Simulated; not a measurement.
# B2GdRh3, PBE: a self-consistent calculation at fixed positions

Program: an electronic-structure code (development build), plane waves with its own PAW datasets. The cell matches entry 1510706 of the Crystallography Open Database, at 1.002 times its volume per atom.

## Input

Lengths are in Å, energies in eV and positions fractional. Keys for the starting density, mixing and convergence are left out.

```yaml
crystal:
  lattice:
    - [5.40755947, 0.0, 0.0]
    - [-2.70377973, 4.68308862, 0.0]
    - [0.0, 0.0, 3.11462615]
  atoms:
    - { symbol: B, position: [0.3333, 0.6667, 0.0] }
    - { symbol: B, position: [0.6666, 0.3333, 0.0] }
    - { symbol: Gd, position: [0.0, 0.0, 0.0] }
    - { symbol: Rh, position: [0.5, 0.0, 0.5] }
    - { symbol: Rh, position: [0.5, 0.5, 0.5] }
    - { symbol: Rh, position: [0.0, 0.5, 0.5] }
kpoints:
  mp_grid: { grid: [4, 4, 6], shift: [0.0, 0.0, 0.0] }
magnetization:
  spin_polarized: true
scf:
  occupations: { method: fermi_dirac }
hamiltonian:
  pseudopotentials: { kind: paw }
  xc: pbe
basis:
  ecutwfc: 420
```

## Result

- Free energy: -28856.9935 eV per cell, -4809.4989 eV per atom (its zero depends on the PAW datasets)
- Energy extrapolated to zero smearing: -28856.9481 eV per cell
- Valence electrons: 75
- k-points at the start of the run: 28
- Spin: collinear
- Total spin moment of the cell: about 7.0 μB

Electrons near each atom are the smooth valence density's integral over a sphere (radii in Å: B 1.15, Gd 1.40, Rh 1.40). The spheres may overlap, only waves up to 11 Å⁻¹ are summed, and the values aren't ionic charges. The spin moments are the program's own, from other spheres that don't overlap.

| Atom | Electrons | Spin moment, μB |
|---|---|---|
| B 1 | 3.02 | -0.01 |
| B 2 | 3.02 | -0.01 |
| Gd 3 | 15.81 | 6.99 |
| Rh 4 | 16.66 | -0.01 |
| Rh 5 | 16.66 | -0.01 |
| Rh 6 | 16.66 | -0.01 |

Long-wave Fourier components of the smooth valence density, as its integral over the cell times exp(-iG·r), in electrons:

| h k l | d, Å | Re | Im |
|---|---|---|---|
| 0 1 0 | 4.683 | -2.15 | 0.00 |
| 1 0 0 | 4.683 | -2.15 | 0.00 |
| 1 -1 0 | 4.683 | -2.15 | 0.00 |
| 0 0 1 | 3.115 | -19.5 | 0.00 |
| 1 1 0 | 2.704 | 1.78 | 0.00 |
| 1 -2 0 | 2.704 | 1.78 | 0.00 |
| 2 -1 0 | 2.704 | 1.78 | 0.00 |
| 0 1 1 | 2.593 | 17.3 | 0.00 |
| 0 1 -1 | 2.593 | 17.3 | 0.00 |
| 1 0 1 | 2.593 | 17.3 | 0.00 |
| 1 0 -1 | 2.593 | 17.3 | 0.00 |
| 1 -1 1 | 2.593 | 17.3 | 0.00 |
| 1 -1 -1 | 2.593 | 17.3 | 0.00 |
| 0 2 0 | 2.341 | 32.0 | 0.00 |

This state isn't known to be the ground state.
